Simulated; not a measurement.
# Nb2C2Bi6H6, r2SCAN: a self-consistent calculation at fixed positions

Program: an electronic-structure code (development build), plane waves with its own PAW datasets. The cell is a known structure type with other elements put in, at an estimated volume. It was generated, and needn't be a real material.

## Input

Lengths are in Å, energies in eV and positions fractional. Keys for the starting density, mixing and convergence are left out.

```yaml
crystal:
  lattice:
    - [3.229403, 5.593498, 0.0]
    - [-3.229416, 5.593498, 0.0]
    - [0.0, 0.0, 8.191268]
  atoms:
    - { symbol: Nb, position: [0.0, 0.0, 0.0] }
    - { symbol: Nb, position: [0.0, 0.0, 0.5] }
    - { symbol: C, position: [0.33333, 0.33334, 0.25] }
    - { symbol: C, position: [0.66667, 0.66666, 0.75] }
    - { symbol: Bi, position: [0.3174, 0.0806, 0.25] }
    - { symbol: Bi, position: [0.9194, 0.398, 0.75] }
    - { symbol: Bi, position: [0.602, 0.3174, 0.25] }
    - { symbol: Bi, position: [0.6826, 0.9194, 0.75] }
    - { symbol: Bi, position: [0.0806, 0.602, 0.25] }
    - { symbol: Bi, position: [0.398, 0.6826, 0.75] }
    - { symbol: H, position: [0.5294, 0.9097, 0.25] }
    - { symbol: H, position: [0.0903, 0.4391, 0.75] }
    - { symbol: H, position: [0.5609, 0.5294, 0.25] }
    - { symbol: H, position: [0.4706, 0.0903, 0.75] }
    - { symbol: H, position: [0.9097, 0.5609, 0.25] }
    - { symbol: H, position: [0.4391, 0.4706, 0.75] }
kpoints:
  mp_grid: { grid: [3, 3, 3], shift: [0.0, 0.0, 0.5] }
magnetization:
  spin_polarized: false
scf:
  occupations: { method: fermi_dirac }
  lower_state_search: "off"
hamiltonian:
  pseudopotentials: { kind: paw }
  xc: r2scan
total_charge: -1
basis:
  ecutwfc: 500
```

## Result

- Free energy: -84119.7358 eV per cell, -5257.4835 eV per atom (its zero depends on the PAW datasets)
- Energy extrapolated to zero smearing: -84119.4997 eV per cell
- Valence electrons: 131
- k-points at the start of the run: 6
- Spin: not polarised

Electrons near each atom are the smooth valence density's integral over a sphere (radii in Å: Nb 1.40, C 1.06, Bi 1.40, H 0.66). The spheres may overlap, only waves up to 11 Å⁻¹ are summed, and the values aren't ionic charges.

| Atom | Electrons |
|---|---|
| Nb 1 | 11.01 |
| Nb 2 | 11.01 |
| C 3 | 5.75 |
| C 4 | 5.75 |
| Bi 5 | 14.23 |
| Bi 6 | 14.23 |
| Bi 7 | 14.23 |
| Bi 8 | 14.23 |
| Bi 9 | 14.23 |
| Bi 10 | 14.23 |
| H 11 | 1.15 |
| H 12 | 1.15 |
| H 13 | 1.15 |
| H 14 | 1.15 |
| H 15 | 1.15 |
| H 16 | 1.15 |

Long-wave Fourier components of the smooth valence density, as its integral over the cell times exp(-iG·r), in electrons:

| h k l | d, Å | Re | Im |
|---|---|---|---|
| 1 0 0 | 5.593 | 7.56 | 0.00 |
| 0 1 0 | 5.593 | 7.56 | 0.00 |
| 1 1 0 | 5.593 | 7.56 | 0.00 |
| 1 0 1 | 4.619 | -21.6 | 0.00 |
| 1 0 -1 | 4.619 | 21.6 | 0.00 |
| 1 1 1 | 4.619 | 21.6 | 0.00 |
| 1 1 -1 | 4.619 | -21.6 | 0.00 |
| 0 1 1 | 4.619 | -21.6 | 0.00 |
| 0 1 -1 | 4.619 | 21.6 | 0.00 |
| 0 0 2 | 4.096 | -54.9 | 0.00 |
| 0 1 2 | 3.304 | 25.0 | 0.00 |
| 0 1 -2 | 3.304 | 25.0 | 0.00 |
| 1 0 2 | 3.304 | 25.0 | 0.00 |
| 1 0 -2 | 3.304 | 25.0 | 0.00 |

This state isn't known to be the ground state.
